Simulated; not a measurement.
# BiAgCs2Br6, PBE: a self-consistent calculation at fixed positions

Program: an electronic-structure code (development build), plane waves with its own PAW datasets. The cell matches entry 4131244 of the Crystallography Open Database, at 1.009 times its volume per atom.

## Input

Lengths are in Å, energies in eV and positions fractional. Keys for the starting density, mixing and convergence are left out.

```yaml
crystal:
  lattice:
    - [0.0, 5.63365, 5.63365]
    - [5.63365, 0.0, 5.63365]
    - [5.63365, 5.63365, 0.0]
  atoms:
    - { symbol: Bi, position: [0.0, 0.0, 0.0] }
    - { symbol: Ag, position: [0.5, 0.5, 0.5] }
    - { symbol: Cs, position: [0.25, 0.25, 0.25] }
    - { symbol: Cs, position: [0.75, 0.75, 0.75] }
    - { symbol: Br, position: [0.25055, 0.74945, 0.25055] }
    - { symbol: Br, position: [0.25055, 0.74945, 0.74945] }
    - { symbol: Br, position: [0.74945, 0.25055, 0.74945] }
    - { symbol: Br, position: [0.74945, 0.25055, 0.25055] }
    - { symbol: Br, position: [0.25055, 0.25055, 0.74945] }
    - { symbol: Br, position: [0.74945, 0.74945, 0.25055] }
kpoints:
  mp_grid: { grid: [3, 3, 3], shift: [0.0, 0.0, 0.0] }
magnetization:
  spin_polarized: false
scf:
  occupations: { method: fermi_dirac, width: 0.0936 }
  lower_state_search: "off"
hamiltonian:
  pseudopotentials: { kind: paw }
  xc: pbe
basis:
  ecutwfc: 420
```

## Result

- Free energy: -48039.0686 eV per cell, -4803.9069 eV per atom (its zero depends on the PAW datasets)
- Energy extrapolated to zero smearing: -48039.0686 eV per cell
- Valence electrons: 94
- k-points at the start of the run: 4
- Spin: not polarised

Electrons near each atom are the smooth valence density's integral over a sphere (radii in Å: Bi 1.40, Ag 1.40, Cs 1.40, Br 1.40). The spheres may overlap, only waves up to 11 Å⁻¹ are summed, and the values aren't ionic charges.

| Atom | Electrons |
|---|---|
| Bi 1 | 12.63 |
| Ag 2 | 17.89 |
| Cs 3 | 6.67 |
| Cs 4 | 6.67 |
| Br 5 | 6.08 |
| Br 6 | 6.08 |
| Br 7 | 6.08 |
| Br 8 | 6.08 |
| Br 9 | 6.08 |
| Br 10 | 6.08 |

Long-wave Fourier components of the smooth valence density, as its integral over the cell times exp(-iG·r), in electrons:

| h k l | d, Å | Re | Im |
|---|---|---|---|
| 0 0 1 | 6.505 | -4.71 | 0.00 |
| 0 1 0 | 6.505 | -4.71 | 0.00 |
| 1 0 0 | 6.505 | -4.71 | 0.00 |
| 1 1 1 | 6.505 | -4.71 | 0.00 |
| 0 1 1 | 5.634 | 27.1 | 0.00 |
| 1 0 1 | 5.634 | 27.1 | 0.00 |
| 1 1 0 | 5.634 | 27.1 | 0.00 |
| 0 1 -1 | 3.984 | 25.3 | 0.00 |
| 1 0 -1 | 3.984 | 25.3 | 0.00 |
| 1 1 2 | 3.984 | 25.3 | 0.00 |
| 1 2 1 | 3.984 | 25.3 | 0.00 |
| 1 -1 0 | 3.984 | 25.3 | 0.00 |
| 2 1 1 | 3.984 | 25.3 | 0.00 |
| 0 1 2 | 3.397 | -4.88 | 0.00 |

This state isn't known to be the ground state.
